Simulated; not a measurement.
# Mn2V2O7, PBE +U: a self-consistent calculation at fixed positions

Program: an electronic-structure code (development build), plane waves with its own PAW datasets. The cell matches entry 9009314 of the Crystallography Open Database, at 1.001 times its volume per atom.

## Input

Lengths are in Å, energies in eV and positions fractional. Keys for the starting density, mixing and convergence are left out.

```yaml
crystal:
  lattice:
    - [3.36109394, 4.3615684, 0.0]
    - [3.36109394, -4.3615684, 0.0]
    - [1.16827404, 0.0, -4.8290501]
  atoms:
    - { symbol: Mn, position: [0.311, 0.689, 0.5], spin: 4.5 }
    - { symbol: Mn, position: [0.689, 0.311, 0.5], spin: 4.5 }
    - { symbol: V, position: [0.239, 0.239, 0.097], spin: 2.0 }
    - { symbol: V, position: [0.761, 0.761, 0.903], spin: 2.0 }
    - { symbol: O, position: [0.0, 0.0, 0.0], spin: 0.0 }
    - { symbol: O, position: [0.41, 0.41, 0.781], spin: 0.0 }
    - { symbol: O, position: [0.59, 0.59, 0.219], spin: 0.0 }
    - { symbol: O, position: [0.392, 0.07, 0.286], spin: 0.0 }
    - { symbol: O, position: [0.93, 0.608, 0.714], spin: 0.0 }
    - { symbol: O, position: [0.608, 0.93, 0.714], spin: 0.0 }
    - { symbol: O, position: [0.07, 0.392, 0.286], spin: 0.0 }
kpoints:
  mp_grid: { grid: [4, 4, 4], shift: [0.0, 0.0, 0.0] }
magnetization:
  spin_polarized: true
scf:
  occupations: { method: fermi_dirac, width: 0.0828 }
hamiltonian:
  pseudopotentials: { kind: paw }
  xc: pbe
  hubbard:
    projectors: all-electron-ortho-atomic
    sites:
      - { species: Mn, l: d, u_eff: 3.11 }
      - { species: V, l: d, u_eff: 1.16 }
basis:
  ecutwfc: 420
```

## Result

- Free energy: -17596.2063 eV per cell, -1599.6551 eV per atom (its zero depends on the PAW datasets)
- Energy extrapolated to zero smearing: -17596.2063 eV per cell
- Valence electrons: 98
- k-points at the start of the run: 24
- Spin: collinear
- Total spin moment of the cell: about 10.0 μB

Electrons near each atom are the smooth valence density's integral over a sphere (radii in Å: Mn 1.40, V 1.40, O 0.95). The spheres may overlap, only waves up to 11 Å⁻¹ are summed, and the values aren't ionic charges. The spin moments are the program's own, from other spheres that don't overlap.

| Atom | Electrons | Spin moment, μB |
|---|---|---|
| Mn 1 | 14.04 | 4.13 |
| Mn 2 | 14.04 | 4.13 |
| V 3 | 14.74 | 0.15 |
| V 4 | 14.74 | 0.15 |
| O 5 | 5.75 | 0.01 |
| O 6 | 5.77 | 0.01 |
| O 7 | 5.77 | 0.01 |
| O 8 | 5.75 | 0.00 |
| O 9 | 5.75 | 0.00 |
| O 10 | 5.75 | 0.00 |
| O 11 | 5.75 | 0.00 |

Long-wave Fourier components of the smooth valence density, as its integral over the cell times exp(-iG·r), in electrons:

| h k l | d, Å | Re | Im |
|---|---|---|---|
| 0 1 0 | 5.229 | -10.5 | 0.00 |
| 1 0 0 | 5.229 | -10.5 | 0.00 |
| 0 0 1 | 4.829 | -5.33 | 0.00 |
| 1 -1 0 | 4.362 | 9.15 | 0.00 |
| 0 1 1 | 3.936 | -3.05 | 0.00 |
| 1 0 1 | 3.936 | -3.05 | 0.00 |
| 1 1 0 | 3.267 | -5.27 | 0.00 |
| 0 1 -1 | 3.256 | 26.4 | 0.00 |
| 1 0 -1 | 3.256 | 26.4 | 0.00 |
| 1 -1 1 | 3.237 | 37.7 | 0.00 |
| 1 -1 -1 | 3.237 | 37.7 | 0.00 |
| 1 1 1 | 3.060 | -38.6 | 0.00 |
| 1 -2 0 | 2.656 | 13.7 | 0.00 |
| 2 -1 0 | 2.656 | 13.7 | 0.00 |

This state isn't known to be the ground state.
